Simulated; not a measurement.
# CdPd3, PBEsol: a self-consistent calculation at fixed positions

Program: an electronic-structure code (development build), plane waves with its own PAW datasets. The cell is a known structure type with other elements put in, then strained and with its atoms displaced. It was generated, and needn't be a real material.

## Input

Lengths are in Å, energies in eV and positions fractional. Keys for the starting density, mixing and convergence are left out.

```yaml
crystal:
  lattice:
    - [3.864594, -0.010213, -0.000555]
    - [-0.010213, 3.783204, 0.117528]
    - [-0.000555, 0.117528, 3.77521]
  atoms:
    - { symbol: Cd, position: [0.000112, 0.009353, 0.052628] }
    - { symbol: Pd, position: [0.979323, 0.513959, 0.471374] }
    - { symbol: Pd, position: [0.489745, 0.006891, 0.476326] }
    - { symbol: Pd, position: [0.513677, 0.514812, 0.014087] }
kpoints:
  mp_grid: { grid: [5, 5, 5], shift: [0.0, 0.5, 0.0] }
magnetization:
  spin_polarized: false
scf:
  occupations: { method: fermi_dirac }
  lower_state_search: "off"
hamiltonian:
  pseudopotentials: { kind: paw }
  xc: pbesol
basis:
  ecutwfc: 420
```

## Result

- Free energy: -28903.5574 eV per cell, -7225.8894 eV per atom (its zero depends on the PAW datasets)
- Energy extrapolated to zero smearing: -28903.5077 eV per cell
- Valence electrons: 74
- k-points at the start of the run: 63
- Spin: not polarised

Electrons near each atom are the smooth valence density's integral over a sphere (radii in Å: Cd 1.40, Pd 1.40). The spheres may overlap, only waves up to 11 Å⁻¹ are summed, and the values aren't ionic charges.

| Atom | Electrons |
|---|---|
| Cd 1 | 19.39 |
| Pd 2 | 17.72 |
| Pd 3 | 17.68 |
| Pd 4 | 17.66 |

Long-wave Fourier components of the smooth valence density, as its integral over the cell times exp(-iG·r), in electrons:

| h k l | d, Å | Re | Im |
|---|---|---|---|
| 1 0 0 | 3.865 | 1.75 | 2.06 |
| 0 1 0 | 3.778 | 1.85 | 0.97 |
| 0 0 1 | 3.770 | 1.26 | -10.6 |
| 0 1 1 | 2.755 | 1.06 | -2.99 |
| 1 -1 0 | 2.709 | 2.09 | -2.66 |
| 1 0 -1 | 2.699 | 1.11 | 3.65 |
| 1 0 1 | 2.699 | 1.55 | -3.20 |
| 1 1 0 | 2.694 | 1.62 | -3.29 |
| 0 1 -1 | 2.589 | 1.19 | 2.53 |
| 1 -1 -1 | 2.248 | 35.7 | 4.77 |
| 1 1 1 | 2.239 | 34.9 | -2.89 |
| 1 -1 1 | 2.155 | 33.4 | 1.90 |
| 1 1 -1 | 2.147 | 34.0 | -0.24 |
| 2 0 0 | 1.932 | 29.4 | 1.49 |

This state isn't known to be the ground state.
